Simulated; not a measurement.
# CaB6, HSE06: a self-consistent calculation at fixed positions

Program: an electronic-structure code (development build), plane waves with its own PAW datasets. The cell is strained, with displaced atoms. It was generated, and needn't be a real material.

## Input

Lengths are in Å, energies in eV and positions fractional. Keys for the starting density, mixing and convergence are left out.

```yaml
crystal:
  lattice:
    - [4.050574, 0.040127, 0.032296]
    - [0.040127, 4.047358, -0.047921]
    - [0.032296, -0.047921, 3.953732]
  atoms:
    - { symbol: Ca, position: [0.054274, 0.014762, 0.991635] }
    - { symbol: B, position: [0.458965, 0.485749, 0.207039] }
    - { symbol: B, position: [0.476574, 0.468567, 0.777595] }
    - { symbol: B, position: [0.210011, 0.527392, 0.475602] }
    - { symbol: B, position: [0.83033, 0.499257, 0.51983] }
    - { symbol: B, position: [0.510785, 0.227418, 0.502676] }
    - { symbol: B, position: [0.485994, 0.796906, 0.455672] }
kpoints:
  mp_grid: { grid: [3, 3, 3], shift: [0, 0, 0] }
magnetization:
  spin_polarized: false
scf:
  occupations: { method: fermi_dirac, width: 0.0223 }
hamiltonian:
  pseudopotentials: { kind: paw }
  xc: hse06
basis:
  ecutwfc: 420
```

## Result

The hybrid ran on the mesh above. Its free energy and density were then corrected to a 5×5×5 mesh, by adding the change that a PBE run showed between the two meshes.

- Free energy: -2753.7963 eV per cell, -393.3995 eV per atom (its zero depends on the PAW datasets)
- Valence electrons: 28
- k-points at the start of the run: 14
- Spin: not polarised

Electrons near each atom are the smooth valence density's integral over a sphere (radii in Å: Ca 1.40, B 1.15). The spheres may overlap, only waves up to 11 Å⁻¹ are summed, and the values aren't ionic charges.

| Atom | Electrons |
|---|---|
| Ca 1 | 8.44 |
| B 2 | 4.11 |
| B 3 | 3.96 |
| B 4 | 4.36 |
| B 5 | 3.52 |
| B 6 | 4.08 |
| B 7 | 3.71 |

Long-wave Fourier components of the smooth valence density, as its integral over the cell times exp(-iG·r), in electrons:

| h k l | d, Å | Re | Im |
|---|---|---|---|
| 1 0 0 | 4.050 | -0.12 | -3.45 |
| 0 1 0 | 4.046 | -0.32 | -0.97 |
| 0 0 1 | 3.953 | -0.18 | -0.19 |
| 1 1 0 | 2.891 | 6.33 | -0.98 |
| 0 1 -1 | 2.862 | 6.27 | -0.95 |
| 1 0 1 | 2.852 | 5.69 | -1.15 |
| 1 -1 0 | 2.834 | 5.89 | -1.14 |
| 1 0 -1 | 2.805 | 6.38 | -2.26 |
| 0 1 1 | 2.794 | 7.16 | -0.45 |
| 1 1 -1 | 2.340 | 5.08 | -2.19 |
| 1 -1 1 | 2.335 | 6.87 | -0.67 |
| 1 1 1 | 2.328 | 5.15 | -1.73 |
| 1 -1 -1 | 2.273 | 5.01 | -1.32 |
| 2 0 0 | 2.025 | 4.19 | -1.52 |

This state isn't known to be the ground state.
